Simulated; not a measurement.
# Rb2Au2O3, a composed functional: a self-consistent calculation at fixed positions

Program: an electronic-structure code (development build), plane waves with its own PAW datasets. The cell is a crystal's, with a point defect. It was generated, and needn't be a real material.

## Input

Lengths are in Å, energies in eV and positions fractional. Keys for the starting density, mixing and convergence are left out.

```yaml
crystal:
  lattice:
    - [4.436139, -0.002973, 0.028602]
    - [2.222409, -6.613284, 0.15169]
    - [-0.04174, 0.137353, -6.42711]
  atoms:
    - { symbol: Rb, position: [0.244527, 0.364673, 0.750984] }
    - { symbol: Rb, position: [0.666518, 0.654779, 0.263174] }
    - { symbol: Au, position: [0.975348, 0.011883, 0.765582] }
    - { symbol: Au, position: [0.020481, 0.977304, 0.213427] }
    - { symbol: O, position: [0.147561, 0.762501, 0.00644] }
    - { symbol: O, position: [0.84471, 0.225638, 0.514787] }
    - { symbol: O, position: [0.128533, 0.75066, 0.491482] }
kpoints:
  mp_grid: { grid: [3, 2, 2], shift: [0, 0, 0] }
magnetization:
  spin_polarized: false
scf:
  occupations: { method: fermi_dirac }
hamiltonian:
  pseudopotentials: { kind: paw }
  xc: { exchange: pbe, correlation: pbe, exx: { coeff: 0.379 } }
basis:
  ecutwfc: 420
```

## Result

The hybrid ran on the mesh above. Its free energy and density were then corrected to a 4×3×3 mesh, by adding the change that a PBE run showed between the two meshes.

- Free energy: -34534.6165 eV per cell, -4933.5166 eV per atom (its zero depends on the PAW datasets)
- Valence electrons: 74
- k-points at the start of the run: 8
- Spin: not polarised

Electrons near each atom are the smooth valence density's integral over a sphere (radii in Å: Rb 1.40, Au 1.40, O 0.95). The spheres may overlap, only waves up to 11 Å⁻¹ are summed, and the values aren't ionic charges.

| Atom | Electrons |
|---|---|
| Rb 1 | 7.48 |
| Rb 2 | 7.51 |
| Au 3 | 17.63 |
| Au 4 | 17.79 |
| O 5 | 5.59 |
| O 6 | 5.48 |
| O 7 | 5.42 |

Long-wave Fourier components of the smooth valence density, as its integral over the cell times exp(-iG·r), in electrons:

| h k l | d, Å | Re | Im |
|---|---|---|---|
| 0 1 0 | 6.607 | 26.1 | 7.48 |
| 0 0 1 | 6.423 | -0.98 | 0.45 |
| 0 1 -1 | 4.705 | -9.35 | 5.34 |
| 0 1 1 | 4.511 | 18.7 | 5.28 |
| 1 1 0 | 4.206 | 35.2 | 3.96 |
| 1 0 0 | 4.204 | 35.9 | -3.96 |
| 1 1 -1 | 3.561 | 8.74 | 3.25 |
| 1 0 1 | 3.519 | 6.24 | -2.08 |
| 1 0 -1 | 3.516 | -3.60 | -7.92 |
| 1 1 1 | 3.478 | -7.33 | 0.55 |
| 0 2 0 | 3.304 | 8.01 | 1.05 |
| 0 0 2 | 3.211 | -18.1 | -2.86 |
| 1 2 0 | 3.127 | 26.0 | 6.13 |
| 1 -1 0 | 3.124 | 20.7 | -0.73 |

This state isn't known to be the ground state.
